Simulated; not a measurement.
# PtCs2Cl6, PBE: a self-consistent calculation at fixed positions

Program: an electronic-structure code (development build), plane waves with its own PAW datasets. The cell is strained, with displaced atoms. It was generated, and needn't be a real material.

## Input

Lengths are in Å, energies in eV and positions fractional. Keys for the starting density, mixing and convergence are left out.

```yaml
crystal:
  lattice:
    - [-0.030889, 4.966093, 4.985086]
    - [5.054386, -0.040618, 4.994815]
    - [5.045281, 4.966717, -0.031513]
  atoms:
    - { symbol: Pt, position: [0.98015, 0.002987, 0.021122] }
    - { symbol: Cs, position: [0.246268, 0.261543, 0.236308] }
    - { symbol: Cs, position: [0.742164, 0.729558, 0.741154] }
    - { symbol: Cl, position: [0.782243, 0.203518, 0.23587] }
    - { symbol: Cl, position: [0.238963, 0.782369, 0.224091] }
    - { symbol: Cl, position: [0.211827, 0.777949, 0.76976] }
    - { symbol: Cl, position: [0.748809, 0.234397, 0.771765] }
    - { symbol: Cl, position: [0.227843, 0.242742, 0.767579] }
    - { symbol: Cl, position: [0.742338, 0.756573, 0.240955] }
kpoints:
  mp_grid: { grid: [3, 3, 3], shift: [0.5, 0.0, 0.5] }
magnetization:
  spin_polarized: false
scf:
  occupations: { method: fermi_dirac }
  lower_state_search: "off"
hamiltonian:
  pseudopotentials: { kind: paw }
  xc: pbe
basis:
  ecutwfc: 420
```

## Result

- Free energy: -30352.1220 eV per cell, -3372.4580 eV per atom (its zero depends on the PAW datasets)
- Energy extrapolated to zero smearing: -30352.1215 eV per cell
- Valence electrons: 78
- k-points at the start of the run: 14
- Spin: not polarised

Electrons near each atom are the smooth valence density's integral over a sphere (radii in Å: Pt 1.40, Cs 1.40, Cl 1.28). The spheres may overlap, only waves up to 11 Å⁻¹ are summed, and the values aren't ionic charges.

| Atom | Electrons |
|---|---|
| Pt 1 | 17.19 |
| Cs 2 | 6.70 |
| Cs 3 | 6.70 |
| Cl 4 | 6.46 |
| Cl 5 | 6.24 |
| Cl 6 | 6.22 |
| Cl 7 | 6.20 |
| Cl 8 | 6.17 |
| Cl 9 | 6.18 |

Long-wave Fourier components of the smooth valence density, as the integral over the cell of the density times exp(-iG·r), in electrons:

| h k l | d, Å | Re | Im |
|---|---|---|---|
| 0 1 0 | 5.818 | 19.1 | -0.23 |
| 0 0 1 | 5.804 | 19.4 | -1.96 |
| 1 0 0 | 5.803 | 18.6 | 1.97 |
| 1 1 1 | 5.756 | 18.4 | -0.09 |
| 0 1 1 | 5.065 | 14.4 | -4.51 |
| 1 1 0 | 5.005 | 13.8 | 0.45 |
| 1 0 1 | 4.987 | 14.0 | -1.18 |
| 1 0 -1 | 3.568 | 11.7 | 1.75 |
| 1 -1 0 | 3.568 | 12.4 | 2.13 |
| 1 2 1 | 3.553 | 11.8 | -1.30 |
| 0 1 -1 | 3.547 | 11.8 | 1.98 |
| 1 1 2 | 3.539 | 11.4 | -0.42 |
| 2 1 1 | 3.518 | 11.3 | 1.48 |
| 1 -1 -1 | 3.055 | 6.97 | 3.17 |

This state isn't known to be the ground state.
